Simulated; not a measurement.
# Au2Sc2P4, a composed functional: a self-consistent calculation at fixed positions

Program: an electronic-structure code (development build), plane waves with its own PAW datasets. The cell is a known structure type with other elements put in, then strained and with its atoms displaced. It was generated, and needn't be a real material.

## Input

Lengths are in Å, energies in eV and positions fractional. Keys for the starting density, mixing and convergence are left out.

```yaml
crystal:
  lattice:
    - [1.759126, 3.03958, -0.010008]
    - [-1.832299, 3.081827, 0.074161]
    - [-0.320863, 0.141195, 13.796956]
  atoms:
    - { symbol: Au, position: [0.268159, 0.391471, 0.243007] }
    - { symbol: Au, position: [0.717947, 0.596789, 0.745508] }
    - { symbol: Sc, position: [0.951572, 0.028791, 7.2e-05] }
    - { symbol: Sc, position: [0.959157, 0.033954, 0.484157] }
    - { symbol: P, position: [0.328561, 0.336137, 0.063152] }
    - { symbol: P, position: [0.698555, 0.59746, 0.583028] }
    - { symbol: P, position: [0.317878, 0.304961, 0.413919] }
    - { symbol: P, position: [0.822625, 0.612658, 0.922832] }
kpoints:
  mp_grid: { grid: [4, 4, 1], shift: [0, 0, 0] }
magnetization:
  spin_polarized: false
scf:
  occupations: { method: fermi_dirac }
hamiltonian:
  pseudopotentials: { kind: paw }
  xc:
    exchange: pbe
    correlation: pbe
    exx: { coeff: 0.172, omega: 0.219 }
basis:
  ecutwfc: 420
```

## Result

The hybrid ran on the mesh above. Its free energy and density were then corrected to a 6×6×2 mesh, by adding the change that a PBE run showed between the two meshes.

- Free energy: -33592.9458 eV per cell, -4199.1182 eV per atom (its zero depends on the PAW datasets)
- Valence electrons: 80
- k-points at the start of the run: 10
- Spin: not polarised

Electrons near each atom are the smooth valence density's integral over a sphere (radii in Å: Au 1.40, Sc 1.40, P 1.39). The spheres may overlap, only waves up to 11 Å⁻¹ are summed, and the values aren't ionic charges.

| Atom | Electrons |
|---|---|
| Au 1 | 17.78 |
| Au 2 | 17.87 |
| Sc 3 | 11.07 |
| Sc 4 | 10.57 |
| P 5 | 5.13 |
| P 6 | 4.78 |
| P 7 | 5.11 |
| P 8 | 5.10 |

Long-wave Fourier components of the smooth valence density, as its integral over the cell times exp(-iG·r), in electrons:

| h k l | d, Å | Re | Im |
|---|---|---|---|
| 0 0 1 | 13.784 | 0.72 | -0.76 |
| 0 0 2 | 6.892 | -5.85 | -0.03 |
| 0 0 3 | 4.595 | 1.51 | -2.44 |
| 0 0 4 | 3.446 | 36.6 | 6.34 |
| 0 1 0 | 3.127 | -11.0 | -4.58 |
| 0 1 1 | 3.083 | -17.4 | -1.93 |
| 1 0 0 | 3.064 | 7.33 | 3.62 |
| 1 1 0 | 3.060 | -2.69 | 0.60 |
| 0 1 -1 | 3.016 | 16.4 | 1.69 |
| 1 0 -1 | 3.010 | 27.1 | 0.20 |
| 1 1 1 | 3.000 | 22.1 | 3.56 |
| 1 1 -1 | 2.974 | -23.5 | 1.39 |
| 1 0 1 | 2.973 | -24.6 | -1.30 |
| 0 1 2 | 2.903 | 28.2 | 0.26 |

This state isn't known to be the ground state.
